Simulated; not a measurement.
# K2NaAlF6, a composed functional: a self-consistent calculation at fixed positions

Program: an electronic-structure code (development build), plane waves with its own PAW datasets. The cell is strained, with displaced atoms. It was generated, and needn't be a real material.

## Input

Lengths are in Å, energies in eV and positions fractional. Keys for the starting density, mixing and convergence are left out.

```yaml
crystal:
  lattice:
    - [-0.040871, 4.060423, 4.03599]
    - [3.929549, 0.054854, 3.940264]
    - [4.028345, 4.063493, -0.043941]
  atoms:
    - { symbol: K, position: [0.250637, 0.25783, 0.24621] }
    - { symbol: K, position: [0.76235, 0.741046, 0.756523] }
    - { symbol: Na, position: [0.485209, 0.516067, 0.496387] }
    - { symbol: Al, position: [0.000817, 0.003486, 0.001536] }
    - { symbol: F, position: [0.779695, 0.215787, 0.228408] }
    - { symbol: F, position: [0.221108, 0.768121, 0.227761] }
    - { symbol: F, position: [0.228308, 0.767881, 0.767792] }
    - { symbol: F, position: [0.781139, 0.21576, 0.771341] }
    - { symbol: F, position: [0.227939, 0.218429, 0.769843] }
    - { symbol: F, position: [0.766894, 0.772575, 0.230114] }
kpoints:
  mp_grid: { grid: [2, 2, 2], shift: [0, 0, 0] }
magnetization:
  spin_polarized: false
scf:
  occupations: { method: fermi_dirac }
hamiltonian:
  pseudopotentials: { kind: paw }
  xc:
    exchange: pbe
    correlation: pbe
    exx: { coeff: 0.121, omega: 0.183 }
basis:
  ecutwfc: 420
```

## Result

The hybrid ran on the mesh above. Its free energy and density were then corrected to a 4×4×4 mesh, by adding the change that a PBE run showed between the two meshes.

- Free energy: -9965.3213 eV per cell, -996.5321 eV per atom (its zero depends on the PAW datasets)
- Valence electrons: 72
- k-points at the start of the run: 8
- Spin: not polarised

Electrons near each atom are the smooth valence density's integral over a sphere (radii in Å: K 1.40, Na 1.40, Al 1.40, F 0.96). The spheres may overlap, only waves up to 11 Å⁻¹ are summed, and the values aren't ionic charges.

| Atom | Electrons |
|---|---|
| K 1 | 7.84 |
| K 2 | 7.84 |
| Na 3 | 8.65 |
| Al 4 | 4.69 |
| F 5 | 6.80 |
| F 6 | 6.80 |
| F 7 | 6.78 |
| F 8 | 6.79 |
| F 9 | 6.80 |
| F 10 | 6.78 |

Long-wave Fourier components of the smooth valence density, as the integral over the cell of the density times exp(-iG·r), in electrons:

| h k l | d, Å | Re | Im |
|---|---|---|---|
| 0 0 1 | 4.692 | -0.98 | -0.15 |
| 1 0 0 | 4.687 | 0.22 | -0.77 |
| 1 1 1 | 4.623 | -0.79 | 0.15 |
| 0 1 0 | 4.539 | -0.70 | 1.03 |
| 1 0 1 | 4.034 | 8.92 | 1.55 |
| 1 1 0 | 4.008 | 8.80 | 0.71 |
| 0 1 1 | 3.997 | 8.75 | -0.29 |
| 1 0 -1 | 2.881 | 6.51 | 0.26 |
| 2 1 1 | 2.862 | 6.77 | -1.05 |
| 1 1 2 | 2.861 | 6.50 | -0.86 |
| 0 1 -1 | 2.825 | 6.50 | -1.06 |
| 1 -1 0 | 2.819 | 6.71 | 2.08 |
| 1 2 1 | 2.782 | 6.55 | -1.60 |
| 2 1 0 | 2.447 | -6.44 | -0.68 |

This state isn't known to be the ground state.
